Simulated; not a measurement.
# Al5CoY, PBE: a self-consistent calculation at fixed positions

Program: an electronic-structure code (development build), plane waves with its own PAW datasets. The cell is a known structure type with other elements put in, then strained and with its atoms displaced. It was generated, and needn't be a real material.

## Input

Lengths are in Å, energies in eV and positions fractional. Keys for the starting density, mixing and convergence are left out.

```yaml
crystal:
  lattice:
    - [4.007851, -6.6e-05, -0.005986]
    - [-6.6e-05, 3.989337, -0.024319]
    - [-0.009756, -0.039636, 6.503864]
  atoms:
    - { symbol: Al, position: [0.999082, 0.503226, 0.336803] }
    - { symbol: Al, position: [0.511174, 0.958551, 0.308868] }
    - { symbol: Al, position: [0.972862, 0.502699, 0.662623] }
    - { symbol: Al, position: [0.504219, 0.949762, 0.703711] }
    - { symbol: Co, position: [0.98639, 0.009136, 0.517042] }
    - { symbol: Al, position: [0.49868, 0.522775, 0.983635] }
    - { symbol: "Y", position: [0.977198, 0.983045, 0.979497] }
kpoints:
  mp_grid: { grid: [5, 5, 3], shift: [0.0, 0.5, 0.5] }
magnetization:
  spin_polarized: false
scf:
  occupations: { method: fermi_dirac }
  lower_state_search: "off"
hamiltonian:
  pseudopotentials: { kind: paw }
  xc: pbe
basis:
  ecutwfc: 420
```

## Result

- Free energy: -11662.8845 eV per cell, -1666.1264 eV per atom (its zero depends on the PAW datasets)
- Energy extrapolated to zero smearing: -11662.8548 eV per cell
- Valence electrons: 43
- k-points at the start of the run: 38
- Spin: not polarised

Electrons near each atom are the smooth valence density's integral over a sphere (radii in Å: Al 1.40, Co 1.39, Y 1.40). The spheres may overlap, only waves up to 11 Å⁻¹ are summed, and the values aren't ionic charges.

| Atom | Electrons |
|---|---|
| Al 1 | 2.61 |
| Al 2 | 2.39 |
| Al 3 | 2.92 |
| Al 4 | 2.65 |
| Co 5 | 17.60 |
| Al 6 | 2.40 |
| Y 7 | 9.40 |

Long-wave Fourier components of the smooth valence density, as its integral over the cell times exp(-iG·r), in electrons:

| h k l | d, Å | Re | Im |
|---|---|---|---|
| 0 0 1 | 6.503 | -8.17 | 3.20 |
| 1 0 0 | 4.008 | 20.2 | 2.60 |
| 0 1 0 | 3.989 | 20.0 | 0.87 |
| 0 1 -1 | 3.419 | -7.78 | -0.75 |
| 1 0 -1 | 3.417 | -8.30 | -2.51 |
| 1 0 1 | 3.407 | -8.94 | 1.71 |
| 0 1 1 | 3.382 | -7.90 | 3.58 |
| 0 0 2 | 3.252 | 17.6 | -1.06 |
| 1 -1 0 | 2.827 | 15.8 | 2.20 |
| 1 1 0 | 2.827 | 15.8 | 1.25 |
| 1 1 -1 | 2.603 | -6.61 | -1.07 |
| 1 -1 1 | 2.599 | -6.67 | 0.33 |
| 1 -1 -1 | 2.587 | -6.32 | -3.26 |
| 1 1 1 | 2.583 | -6.87 | 2.48 |

This state isn't known to be the ground state.
